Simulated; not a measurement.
# Y2In4As4, PBE: a self-consistent calculation at fixed positions

Program: an electronic-structure code (development build), plane waves with its own PAW datasets. The cell is a known structure type with other elements put in, at an estimated volume. It was generated, and needn't be a real material.

## Input

Lengths are in Å, energies in eV and positions fractional. Keys for the starting density, mixing and convergence are left out.

```yaml
crystal:
  lattice:
    - [4.200056, 0.0, 0.0]
    - [-2.100028, 3.637356, 0.0]
    - [0.0, 0.0, 17.860848]
  atoms:
    - { symbol: "Y", position: [0.0, 0.0, 0.5] }
    - { symbol: "Y", position: [0.0, 0.0, 0.0] }
    - { symbol: In, position: [0.6667, 0.3333, 0.32729] }
    - { symbol: In, position: [0.3334, 0.6667, 0.82729] }
    - { symbol: In, position: [0.6667, 0.3333, 0.17271] }
    - { symbol: In, position: [0.3333, 0.6666, 0.67271] }
    - { symbol: As, position: [0.3333, 0.6667, 0.39253] }
    - { symbol: As, position: [0.6666, 0.3333, 0.89253] }
    - { symbol: As, position: [0.3333, 0.6667, 0.10747] }
    - { symbol: As, position: [0.6667, 0.3334, 0.60747] }
kpoints:
  mp_grid: { grid: [5, 5, 1], shift: [0.0, 0.0, 0.5] }
magnetization:
  spin_polarized: false
scf:
  occupations: { method: methfessel_paxton, width: 0.0331 }
  lower_state_search: "off"
hamiltonian:
  pseudopotentials: { kind: paw }
  xc: pbe
basis:
  ecutwfc: 420
```

## Result

- Free energy: -49517.8078 eV per cell, -4951.7808 eV per atom (its zero depends on the PAW datasets)
- Energy extrapolated to zero smearing: -49517.8083 eV per cell
- Valence electrons: 134
- k-points at the start of the run: 9
- Spin: not polarised

Electrons near each atom are the smooth valence density's integral over a sphere (radii in Å: Y 1.40, In 1.40, As 1.40). The spheres may overlap, only waves up to 11 Å⁻¹ are summed, and the values aren't ionic charges.

| Atom | Electrons |
|---|---|
| Y 1 | 8.77 |
| Y 2 | 8.77 |
| In 3 | 11.51 |
| In 4 | 11.51 |
| In 5 | 11.51 |
| In 6 | 11.51 |
| As 7 | 14.15 |
| As 8 | 14.15 |
| As 9 | 14.15 |
| As 10 | 14.15 |

Long-wave Fourier components of the smooth valence density, as its integral over the cell times exp(-iG·r), in electrons:

| h k l | d, Å | Re | Im |
|---|---|---|---|
| 0 0 2 | 8.930 | 4.98 | 0.00 |
| 0 0 4 | 4.465 | -44.0 | 0.00 |
| 0 1 0 | 3.637 | -27.6 | 0.00 |
| 1 0 0 | 3.637 | -27.6 | 0.00 |
| 1 -1 0 | 3.637 | -27.6 | 0.00 |
| 0 1 1 | 3.564 | -2.23 | -0.01 |
| 0 1 -1 | 3.564 | 2.24 | 0.01 |
| 1 0 1 | 3.564 | 2.23 | -0.01 |
| 1 0 -1 | 3.564 | -2.24 | 0.01 |
| 1 -1 1 | 3.564 | -2.24 | 0.02 |
| 1 -1 -1 | 3.564 | 2.24 | -0.02 |
| 0 1 2 | 3.369 | 16.4 | 0.01 |
| 0 1 -2 | 3.369 | 16.4 | -0.01 |
| 1 0 2 | 3.369 | 16.4 | -0.01 |

This state isn't known to be the ground state.
